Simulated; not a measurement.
# Mg2Cr4O8, PBE +U: a self-consistent calculation at fixed positions

Program: an electronic-structure code (development build), plane waves with its own PAW datasets. The cell is a known structure type with other elements put in, then strained and with its atoms displaced. It was generated, and needn't be a real material.

## Input

Lengths are in Å, energies in eV and positions fractional. Keys for the starting density, mixing and convergence are left out.

```yaml
crystal:
  lattice:
    - [0.005454, 4.043179, 4.022907]
    - [3.986496, 0.027629, 4.000732]
    - [3.971994, 4.006501, 0.042132]
  atoms:
    - { symbol: Mg, position: [0.993091, 0.990826, 0.019007] }
    - { symbol: Mg, position: [0.248887, 0.249469, 0.267932] }
    - { symbol: Cr, position: [0.622293, 0.630301, 0.619961] }
    - { symbol: Cr, position: [0.116296, 0.611837, 0.634432] }
    - { symbol: Cr, position: [0.624523, 0.623107, 0.117403] }
    - { symbol: Cr, position: [0.621743, 0.125445, 0.612246] }
    - { symbol: O, position: [0.394241, 0.388292, 0.381043] }
    - { symbol: O, position: [0.393125, 0.850231, 0.876194] }
    - { symbol: O, position: [0.363608, 0.406995, 0.849124] }
    - { symbol: O, position: [0.870344, 0.399522, 0.864357] }
    - { symbol: O, position: [0.848444, 0.380525, 0.385158] }
    - { symbol: O, position: [0.870466, 0.865458, 0.857239] }
    - { symbol: O, position: [0.394005, 0.830783, 0.391699] }
    - { symbol: O, position: [0.867051, 0.900562, 0.387956] }
kpoints:
  mp_grid: { grid: [4, 4, 4], shift: [0.0, 0.0, 0.0] }
magnetization:
  spin_polarized: false
scf:
  occupations: { method: fermi_dirac, width: 0.0133 }
  lower_state_search: "off"
hamiltonian:
  pseudopotentials: { kind: paw }
  xc: pbe
  hubbard:
    projectors: all-electron-ortho-atomic
    sites:
      - { species: Cr, l: d, u_eff: 5.42 }
      - { species: O, l: p, u_eff: 6.86 }
basis:
  ecutwfc: 420
```

## Result

- Free energy: -21862.4403 eV per cell, -1561.6029 eV per atom (its zero depends on the PAW datasets)
- Energy extrapolated to zero smearing: -21862.4398 eV per cell
- Valence electrons: 124
- k-points at the start of the run: 36
- Spin: not polarised

Electrons near each atom are the smooth valence density's integral over a sphere (radii in Å: Mg 1.40, Cr 1.40, O 0.95). The spheres may overlap, only waves up to 11 Å⁻¹ are summed, and the values aren't ionic charges.

| Atom | Electrons |
|---|---|
| Mg 1 | 11.00 |
| Mg 2 | 10.41 |
| Cr 3 | 14.63 |
| Cr 4 | 14.81 |
| Cr 5 | 14.77 |
| Cr 6 | 14.71 |
| O 7 | 6.05 |
| O 8 | 5.97 |
| O 9 | 5.95 |
| O 10 | 6.00 |
| O 11 | 5.97 |
| O 12 | 5.94 |
| O 13 | 5.99 |
| O 14 | 6.03 |

Eigenvalues of the Hubbard occupation matrices (for one spin):

- Cr 3 3d: 0.10 0.21 0.25 0.62 0.98
- Cr 4 3d: 0.11 0.22 0.26 0.58 0.98
- Cr 5 3d: 0.10 0.21 0.25 0.61 0.98
- Cr 6 3d: 0.10 0.22 0.25 0.57 0.98
- O 7 2p: 0.86 0.86 0.91
- O 8 2p: 0.85 0.87 0.91
- O 9 2p: 0.86 0.87 0.91
- O 10 2p: 0.84 0.88 0.91
- O 11 2p: 0.86 0.88 0.91
- O 12 2p: 0.84 0.88 0.90
- O 13 2p: 0.86 0.87 0.91
- O 14 2p: 0.85 0.89 0.91

Long-wave Fourier components of the smooth valence density, as its integral over the cell times exp(-iG·r), in electrons:

| h k l | d, Å | Re | Im |
|---|---|---|---|
| 1 1 1 | 4.639 | -8.31 | -12.7 |
| 1 0 0 | 4.631 | -9.71 | 10.4 |
| 0 1 0 | 4.597 | -11.4 | 10.7 |
| 0 0 1 | 4.574 | -11.1 | 9.07 |
| 1 0 1 | 4.011 | 2.85 | 0.17 |
| 1 1 0 | 3.990 | 1.25 | 0.55 |
| 0 1 1 | 3.977 | -2.76 | 0.37 |
| 2 1 1 | 2.852 | 14.4 | -1.01 |
| 1 -1 0 | 2.827 | 14.4 | 3.38 |
| 1 2 1 | 2.824 | 14.4 | -0.52 |
| 1 1 2 | 2.821 | 14.2 | -1.91 |
| 1 0 -1 | 2.810 | 14.3 | -1.02 |
| 0 1 -1 | 2.806 | 14.3 | 5.42 |
| 2 0 1 | 2.427 | 15.2 | 16.5 |

This state isn't known to be the ground state.
